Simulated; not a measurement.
# Ag8Nd4, PBE +U: a self-consistent calculation at fixed positions

Program: an electronic-structure code (development build), plane waves with its own PAW datasets. The cell is a known structure type with other elements put in, at an estimated volume. It was generated, and needn't be a real material.

## Input

Lengths are in Å, energies in eV and positions fractional. Keys for the starting density, mixing and convergence are left out.

```yaml
crystal:
  lattice:
    - [0.0, 7.3990443, 0.0]
    - [4.69653478, 0.0, 0.0]
    - [-4.69653578, 0.0, 8.0670137]
  atoms:
    - { symbol: Ag, position: [0.06, 0.33, 0.83] }
    - { symbol: Ag, position: [0.56, 0.33, 0.33] }
    - { symbol: Ag, position: [0.44, 0.33, 0.83] }
    - { symbol: Ag, position: [0.94, 0.33, 0.33] }
    - { symbol: Ag, position: [0.44, 0.67, 0.67] }
    - { symbol: Ag, position: [0.94, 0.67, 0.17] }
    - { symbol: Ag, position: [0.06, 0.67, 0.67] }
    - { symbol: Ag, position: [0.56, 0.67, 0.17] }
    - { symbol: Nd, position: [0.25, 0.04, 0.04], spin: 3.0 }
    - { symbol: Nd, position: [0.75, 0.04, 0.54], spin: 3.0 }
    - { symbol: Nd, position: [0.25, 0.96, 0.46], spin: 3.0 }
    - { symbol: Nd, position: [0.75, 0.96, 0.96], spin: 3.0 }
kpoints:
  mp_grid: { grid: [3, 5, 3], shift: [0.5, 0.5, 0.0] }
magnetization:
  spin_polarized: true
scf:
  occupations: { method: fermi_dirac }
hamiltonian:
  pseudopotentials: { kind: paw }
  xc: pbe
  hubbard:
    projectors: all-electron-ortho-atomic
    sites: [{ species: Nd, l: f, u: 3.91, j: 0.99 }]
basis:
  ecutwfc: 420
```

## Result

- Free energy: -90054.5133 eV per cell, -7504.5428 eV per atom (its zero depends on the PAW datasets)
- Energy extrapolated to zero smearing: -90054.3278 eV per cell
- Valence electrons: 208
- k-points at the start of the run: 23 (the crystal's symmetry wasn't imposed)
- Spin: collinear

Electrons near each atom are the smooth valence density's integral over a sphere (radii in Å: Ag 1.40, Nd 1.40). The spheres may overlap, only waves up to 11 Å⁻¹ are summed, and the values aren't ionic charges. The spin moments are the program's own, from other spheres that don't overlap.

| Atom | Electrons | Spin moment, μB |
|---|---|---|
| Ag 1 | 18.17 | 0.01 |
| Ag 2 | 18.17 | 0.01 |
| Ag 3 | 18.17 | 0.01 |
| Ag 4 | 18.17 | 0.01 |
| Ag 5 | 18.17 | 0.01 |
| Ag 6 | 18.17 | 0.01 |
| Ag 7 | 18.17 | 0.01 |
| Ag 8 | 18.17 | 0.01 |
| Nd 9 | 11.40 | 3.14 |
| Nd 10 | 11.40 | 3.14 |
| Nd 11 | 11.40 | 3.14 |
| Nd 12 | 11.40 | 3.14 |

Long-wave Fourier components of the smooth valence density, as its integral over the cell times exp(-iG·r), in electrons:

| h k l | d, Å | Re | Im |
|---|---|---|---|
| 1 0 1 | 5.453 | 32.3 | 0.00 |
| 1 0 -1 | 5.453 | -32.4 | 0.00 |
| 0 1 -2 | 4.059 | -23.9 | 0.00 |
| 0 1 0 | 4.059 | -23.9 | 0.00 |
| 0 0 2 | 4.034 | -33.5 | 0.00 |
| 2 0 0 | 3.700 | 51.6 | 0.00 |
| 1 1 -3 | 2.828 | 41.4 | 0.00 |
| 1 -1 3 | 2.828 | -41.4 | 0.00 |
| 1 1 1 | 2.828 | -41.4 | 0.00 |
| 1 -1 -1 | 2.828 | 41.4 | 0.00 |
| 2 1 -2 | 2.734 | -55.1 | 0.00 |
| 2 -1 2 | 2.734 | -55.1 | 0.00 |
| 2 1 0 | 2.734 | -55.1 | 0.00 |
| 2 -1 0 | 2.734 | -55.1 | 0.00 |

This state isn't known to be the ground state. An open f shell has many self-consistent states, and a run often ends in a higher one.
